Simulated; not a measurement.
# Cu2Te2, PBE +U: a self-consistent calculation at fixed positions

Program: an electronic-structure code (development build), plane waves with its own PAW datasets. The cell is a known structure type with other elements put in, at an estimated volume. It was generated, and needn't be a real material.

## Input

Lengths are in Å, energies in eV and positions fractional. Keys for the starting density, mixing and convergence are left out.

```yaml
crystal:
  lattice:
    - [5.80238497, 2.90119249, 2.90119249]
    - [2.90119249, 5.80238497, 2.90119249]
    - [2.90119249, 2.90119249, 5.80238497]
  atoms:
    - { symbol: Cu, position: [0.0, 0.0, 0.0], spin: 1.0 }
    - { symbol: Cu, position: [0.5, 0.5, 0.5], spin: 1.0 }
    - { symbol: Te, position: [0.25, 0.25, 0.25] }
    - { symbol: Te, position: [0.75, 0.75, 0.75] }
kpoints:
  mp_grid: { grid: [5, 5, 5], shift: [0.5, 0.5, 0.5] }
magnetization:
  spin_polarized: true
scf:
  occupations: { method: fermi_dirac }
hamiltonian:
  pseudopotentials: { kind: paw }
  xc: pbe
  hubbard:
    projectors: all-electron-ortho-atomic
    sites: [{ species: Cu, l: d, u_eff: 2.71 }]
basis:
  ecutwfc: 420
```

## Result

- Free energy: -27209.1990 eV per cell, -6802.2997 eV per atom (its zero depends on the PAW datasets)
- Energy extrapolated to zero smearing: -27209.1550 eV per cell
- Valence electrons: 70
- k-points at the start of the run: 19
- Spin: collinear, with every site's spin moment under 0.01 μB

Electrons near each atom are the smooth valence density's integral over a sphere (radii in Å: Cu 1.40, Te 1.40). The spheres may overlap, only waves up to 11 Å⁻¹ are summed, and the values aren't ionic charges.

| Atom | Electrons |
|---|---|
| Cu 1 | 18.15 |
| Cu 2 | 18.15 |
| Te 3 | 13.90 |
| Te 4 | 13.90 |

Long-wave Fourier components of the smooth valence density, as the integral over the cell of the density times exp(-iG·r), in electrons:

| h k l | d, Å | Re | Im |
|---|---|---|---|
| 2 2 2 | 3.350 | 10.0 | 0.00 |
| 1 1 0 | 3.350 | 10.0 | 0.00 |
| 0 1 1 | 3.350 | 10.0 | 0.00 |
| 1 0 1 | 3.350 | 10.0 | 0.00 |
| 2 1 1 | 2.901 | 46.7 | 0.00 |
| 1 1 2 | 2.901 | 46.7 | 0.00 |
| 1 2 1 | 2.901 | 46.7 | 0.00 |
| 3 2 3 | 2.051 | 35.7 | 0.00 |
| 3 3 2 | 2.051 | 35.7 | 0.00 |
| 2 3 3 | 2.051 | 35.7 | 0.00 |
| 0 1 -1 | 2.051 | 35.7 | 0.00 |
| 1 0 -1 | 2.051 | 35.7 | 0.00 |
| 1 -1 0 | 2.051 | 35.7 | 0.00 |
| 4 3 3 | 1.750 | 10.5 | 0.00 |

This state isn't known to be the ground state.
